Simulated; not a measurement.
# Tm2Al4Tl4, PBE +U: a self-consistent calculation at fixed positions

Program: an electronic-structure code (development build), plane waves with its own PAW datasets. The cell is a known structure type with other elements put in, at an estimated volume. It was generated, and needn't be a real material.

## Input

Lengths are in Å, energies in eV and positions fractional. Keys for the starting density, mixing and convergence are left out.

```yaml
crystal:
  lattice:
    - [2.29472583, 3.97458678, 0.0]
    - [-2.29472583, 3.97458678, 7.21338824]
    - [4.58945165, 0.0, 7.21338824]
  atoms:
    - { symbol: Tm, position: [0.0, 0.0, 0.0], spin: 2.0 }
    - { symbol: Tm, position: [0.5, 0.5, 0.5], spin: 2.0 }
    - { symbol: Al, position: [0.1781, 0.4886, 0.1552] }
    - { symbol: Al, position: [0.6781, 0.9886, 0.6552] }
    - { symbol: Al, position: [0.3219, 0.0114, 0.3448] }
    - { symbol: Al, position: [0.8219, 0.5114, 0.8448] }
    - { symbol: Tl, position: [0.37075, 0.29595, 0.96255] }
    - { symbol: Tl, position: [0.87075, 0.79595, 0.46255] }
    - { symbol: Tl, position: [0.12925, 0.20405, 0.53745] }
    - { symbol: Tl, position: [0.62925, 0.70405, 0.03745] }
kpoints:
  mp_grid: { grid: [4, 3, 3], shift: [0.0, 0.5, 0.5] }
magnetization:
  spin_polarized: true
scf:
  occupations: { method: fermi_dirac }
hamiltonian:
  pseudopotentials: { kind: paw }
  xc: pbe
  hubbard:
    projectors: all-electron-ortho-atomic
    sites: [{ species: Tm, l: f, u_eff: 6.93 }]
basis:
  ecutwfc: 420
```

## Result

- Free energy: -73747.9218 eV per cell, -7374.7922 eV per atom (its zero depends on the PAW datasets)
- Energy extrapolated to zero smearing: -73747.8313 eV per cell
- Valence electrons: 110
- k-points at the start of the run: 19
- Spin: collinear
- Total spin moment of the cell: about 2.1 μB

Electrons near each atom are the smooth valence density's integral over a sphere (radii in Å: Tm 1.40, Al 1.40, Tl 1.40). The spheres may overlap, only waves up to 11 Å⁻¹ are summed, and the values aren't ionic charges. The spin moments are the program's own, from other spheres that don't overlap.

| Atom | Electrons | Spin moment, μB |
|---|---|---|
| Tm 1 | 20.87 | 1.02 |
| Tm 2 | 20.87 | 1.02 |
| Al 3 | 1.96 | 0.00 |
| Al 4 | 1.96 | 0.00 |
| Al 5 | 1.96 | 0.00 |
| Al 6 | 1.96 | 0.00 |
| Tl 7 | 11.52 | 0.00 |
| Tl 8 | 11.52 | 0.00 |
| Tl 9 | 11.52 | 0.00 |
| Tl 10 | 11.52 | 0.00 |

Long-wave Fourier components of the smooth valence density, as its integral over the cell times exp(-iG·r), in electrons:

| h k l | d, Å | Re | Im |
|---|---|---|---|
| 0 1 1 | 7.213 | 34.3 | 0.00 |
| 1 0 1 | 3.975 | 16.1 | 0.00 |
| 1 1 0 | 3.975 | 16.1 | 0.00 |
| 0 1 -1 | 3.975 | 16.1 | 0.00 |
| 0 2 2 | 3.607 | 1.15 | 0.00 |
| 1 -1 0 | 3.481 | 61.4 | 0.00 |
| 1 2 1 | 3.481 | 61.4 | 0.00 |
| 1 0 -1 | 3.481 | 10.6 | 0.00 |
| 1 1 2 | 3.481 | 10.6 | 0.00 |
| 0 2 0 | 3.481 | 10.6 | 0.00 |
| 0 0 2 | 3.481 | 61.4 | 0.00 |
| 1 3 2 | 2.671 | 40.2 | 0.00 |
| 1 -2 -1 | 2.671 | 40.2 | 0.00 |
| 1 -1 -2 | 2.671 | 43.1 | 0.00 |

This state isn't known to be the ground state. An open f shell has many self-consistent states, and a run often ends in a higher one.
